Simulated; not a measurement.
# Li4Se2, r2SCAN: a self-consistent calculation at fixed positions

Program: an electronic-structure code (development build), plane waves with its own PAW datasets. The cell is a known structure type with other elements put in, at an estimated volume, with no exact symmetry. It was generated, and needn't be a real material.

## Input

Lengths are in Å, energies in eV and positions fractional. Keys for the starting density, mixing and convergence are left out.

```yaml
crystal:
  lattice:
    - [-5.83766713, 2.97210208, 2.89052774]
    - [2.92111386, 0.01449843, 2.8805899]
    - [2.88919269, 2.86639971, 0.04642061]
  atoms:
    - { symbol: Li, position: [0.131509, 0.332353, 0.437087] }
    - { symbol: Li, position: [0.639291, 0.956548, 0.870403] }
    - { symbol: Li, position: [0.374455, 0.089858, 0.156137] }
    - { symbol: Li, position: [0.85053, 0.572376, 0.698999] }
    - { symbol: Se, position: [0.013726, 0.031837, 0.97578] }
    - { symbol: Se, position: [0.495234, 0.427792, 0.559768] }
kpoints:
  mp_grid: { grid: [3, 5, 5], shift: [0.0, 0.0, 0.5] }
magnetization:
  spin_polarized: false
scf:
  occupations: { method: fermi_dirac }
  lower_state_search: "off"
hamiltonian:
  pseudopotentials: { kind: paw }
  xc: r2scan
basis:
  ecutwfc: 500
```

## Result

- Free energy: -11784.2543 eV per cell, -1964.0424 eV per atom (its zero depends on the PAW datasets)
- Energy extrapolated to zero smearing: -11784.2543 eV per cell
- Valence electrons: 44
- k-points at the start of the run: 38
- Spin: not polarised

Electrons near each atom are the smooth valence density's integral over a sphere (radii in Å: Li 1.40, Se 1.40). The spheres may overlap, only waves up to 11 Å⁻¹ are summed, and the values aren't ionic charges.

| Atom | Electrons |
|---|---|
| Li 1 | 3.15 |
| Li 2 | 3.19 |
| Li 3 | 3.02 |
| Li 4 | 2.95 |
| Se 5 | 15.26 |
| Se 6 | 15.30 |

Long-wave Fourier components of the smooth valence density, as its integral over the cell times exp(-iG·r), in electrons:

| h k l | d, Å | Re | Im |
|---|---|---|---|
| 1 0 0 | 6.754 | -0.23 | -1.40 |
| 1 -1 -1 | 3.504 | -0.90 | -0.04 |
| 0 1 0 | 3.455 | 1.79 | -9.10 |
| 0 0 1 | 3.443 | 0.70 | 7.19 |
| 2 0 0 | 3.377 | 22.4 | -1.39 |
| 0 1 1 | 3.356 | 24.5 | 0.15 |
| 1 -1 0 | 3.333 | 21.4 | -3.72 |
| 1 0 -1 | 3.284 | 23.1 | 2.09 |
| 2 -1 -1 | 2.912 | 14.4 | -2.93 |
| 1 0 1 | 2.888 | 13.7 | -1.15 |
| 1 1 0 | 2.871 | 13.0 | 1.33 |
| 1 1 1 | 2.673 | -0.37 | -1.76 |
| 2 -1 0 | 2.671 | 1.90 | 3.59 |
| 2 0 -1 | 2.627 | 0.00 | -5.84 |

This state isn't known to be the ground state.
